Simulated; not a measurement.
# Cd2Si2Se4, a composed functional: a self-consistent calculation at fixed positions

Program: an electronic-structure code (development build), plane waves with its own PAW datasets. The cell is a known structure type with other elements put in, at an estimated volume. It was generated, and needn't be a real material.

## Input

Lengths are in Å, energies in eV and positions fractional. Keys for the starting density, mixing and convergence are left out.

```yaml
crystal:
  lattice:
    - [0.0, 6.044379, 0.0]
    - [6.044379, 0.0, 0.0]
    - [3.022189, 3.022189, -5.488975]
  atoms:
    - { symbol: Cd, position: [0.0, 0.0, 0.0] }
    - { symbol: Cd, position: [0.75, 0.25, 0.5] }
    - { symbol: Si, position: [0.5, 0.5, 0.0] }
    - { symbol: Si, position: [0.25, 0.75, 0.5] }
    - { symbol: Se, position: [0.375, 0.4133, 0.75] }
    - { symbol: Se, position: [0.5867, 0.125, 0.25] }
    - { symbol: Se, position: [0.875, 0.8367, 0.75] }
    - { symbol: Se, position: [0.1633, 0.625, 0.25] }
kpoints:
  mp_grid: { grid: [4, 4, 4], shift: [0.0, 0.0, 0.0] }
magnetization:
  spin_polarized: false
scf:
  occupations: { method: fermi_dirac }
  lower_state_search: "off"
hamiltonian:
  pseudopotentials: { kind: paw }
  xc:
    exchange: { pbe: { weight: 1.0, kappa: 1.072, mu: 0.1592 } }
    correlation: pbesol
basis:
  ecutwfc: 420
```

## Result

- Free energy: -39472.0840 eV per cell, -4934.0105 eV per atom (its zero depends on the PAW datasets)
- Energy extrapolated to zero smearing: -39472.0196 eV per cell
- Valence electrons: 112
- k-points at the start of the run: 13
- Spin: not polarised

Electrons near each atom are the smooth valence density's integral over a sphere (radii in Å: Cd 1.40, Si 1.40, Se 1.40). The spheres may overlap, only waves up to 11 Å⁻¹ are summed, and the values aren't ionic charges.

| Atom | Electrons |
|---|---|
| Cd 1 | 18.73 |
| Cd 2 | 18.73 |
| Si 3 | 3.36 |
| Si 4 | 3.36 |
| Se 5 | 15.14 |
| Se 6 | 15.14 |
| Se 7 | 15.14 |
| Se 8 | 15.14 |

Long-wave Fourier components of the smooth valence density, as its integral over the cell times exp(-iG·r), in electrons:

| h k l | d, Å | Re | Im |
|---|---|---|---|
| 0 1 1 | 5.295 | 10.0 | 10.0 |
| 1 0 1 | 5.295 | 10.0 | -10.0 |
| 0 1 0 | 5.295 | 10.0 | -10.0 |
| 1 0 0 | 5.295 | 10.0 | 10.0 |
| 1 1 0 | 3.372 | 31.6 | 45.3 |
| 1 1 2 | 3.372 | 31.6 | -45.3 |
| 1 -1 1 | 3.372 | 31.6 | 45.3 |
| 1 -1 -1 | 3.372 | 31.6 | -45.3 |
| 0 1 2 | 3.130 | 16.5 | -16.5 |
| 0 1 -1 | 3.130 | 16.5 | 16.5 |
| 1 0 2 | 3.130 | 16.5 | 16.5 |
| 1 0 -1 | 3.130 | 16.5 | -16.5 |
| 0 2 1 | 3.022 | -12.1 | 0.00 |
| 2 0 1 | 3.022 | -12.1 | 0.00 |

This state isn't known to be the ground state.
